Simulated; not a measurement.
# Ba2BiYO6, a composed functional: a self-consistent calculation at fixed positions

Program: an electronic-structure code (development build), plane waves with its own PAW datasets. The cell is strained, with displaced atoms. It was generated, and needn't be a real material.

## Input

Lengths are in Å, energies in eV and positions fractional. Keys for the starting density, mixing and convergence are left out.

```yaml
crystal:
  lattice:
    - [-0.156241, 4.334839, 4.049595]
    - [4.025732, -0.067255, 3.960609]
    - [4.12652, 4.34664, -0.168042]
  atoms:
    - { symbol: Ba, position: [0.243869, 0.250774, 0.256495] }
    - { symbol: Ba, position: [0.769556, 0.742727, 0.746765] }
    - { symbol: Bi, position: [0.003359, 0.009884, 0.004909] }
    - { symbol: "Y", position: [0.526848, 0.489517, 0.486384] }
    - { symbol: O, position: [0.750544, 0.245066, 0.242653] }
    - { symbol: O, position: [0.262224, 0.746202, 0.234273] }
    - { symbol: O, position: [0.242075, 0.75065, 0.764345] }
    - { symbol: O, position: [0.753661, 0.244769, 0.756266] }
    - { symbol: O, position: [0.235493, 0.247191, 0.762304] }
    - { symbol: O, position: [0.762197, 0.761451, 0.222991] }
kpoints:
  mp_grid: { grid: [4, 4, 4], shift: [0.0, 0.5, 0.0] }
magnetization:
  spin_polarized: false
scf:
  occupations: { method: fermi_dirac, width: 0.0341 }
  lower_state_search: "off"
hamiltonian:
  pseudopotentials: { kind: paw }
  xc: { exchange: rpbe, correlation: vwn5 }
basis:
  ecutwfc: 420
```

## Result

- Free energy: -31928.4964 eV per cell, -3192.8496 eV per atom (its zero depends on the PAW datasets)
- Energy extrapolated to zero smearing: -31928.4964 eV per cell
- Valence electrons: 82
- k-points at the start of the run: 32
- Spin: not polarised

Electrons near each atom are the smooth valence density's integral over a sphere (radii in Å: Ba 1.40, Bi 1.40, Y 1.40, O 0.95). The spheres may overlap, only waves up to 11 Å⁻¹ are summed, and the values aren't ionic charges.

| Atom | Electrons |
|---|---|
| Ba 1 | 7.41 |
| Ba 2 | 7.41 |
| Bi 3 | 13.55 |
| Y 4 | 9.43 |
| O 5 | 5.86 |
| O 6 | 5.74 |
| O 7 | 5.75 |
| O 8 | 5.75 |
| O 9 | 5.84 |
| O 10 | 5.83 |

Long-wave Fourier components of the smooth valence density, as the integral over the cell of the density times exp(-iG·r), in electrons:

| h k l | d, Å | Re | Im |
|---|---|---|---|
| 0 0 1 | 4.963 | 5.82 | -0.88 |
| 1 0 0 | 4.944 | 5.33 | 1.03 |
| 0 1 0 | 4.793 | 3.64 | -1.14 |
| 1 1 1 | 4.695 | 3.94 | -1.01 |
| 1 0 1 | 4.373 | 17.1 | 0.26 |
| 0 1 1 | 4.148 | 16.9 | 0.94 |
| 1 1 0 | 4.083 | 17.0 | -0.96 |
| 1 -1 0 | 3.031 | 10.8 | -0.43 |
| 0 1 -1 | 3.014 | 11.0 | 0.88 |
| 1 0 -1 | 3.005 | 10.8 | -2.30 |
| 1 1 2 | 2.989 | 10.7 | -0.67 |
| 2 1 1 | 2.956 | 10.3 | -2.09 |
| 1 2 1 | 2.823 | 9.52 | -1.02 |
| 1 0 2 | 2.627 | 3.41 | -0.50 |

This state isn't known to be the ground state.
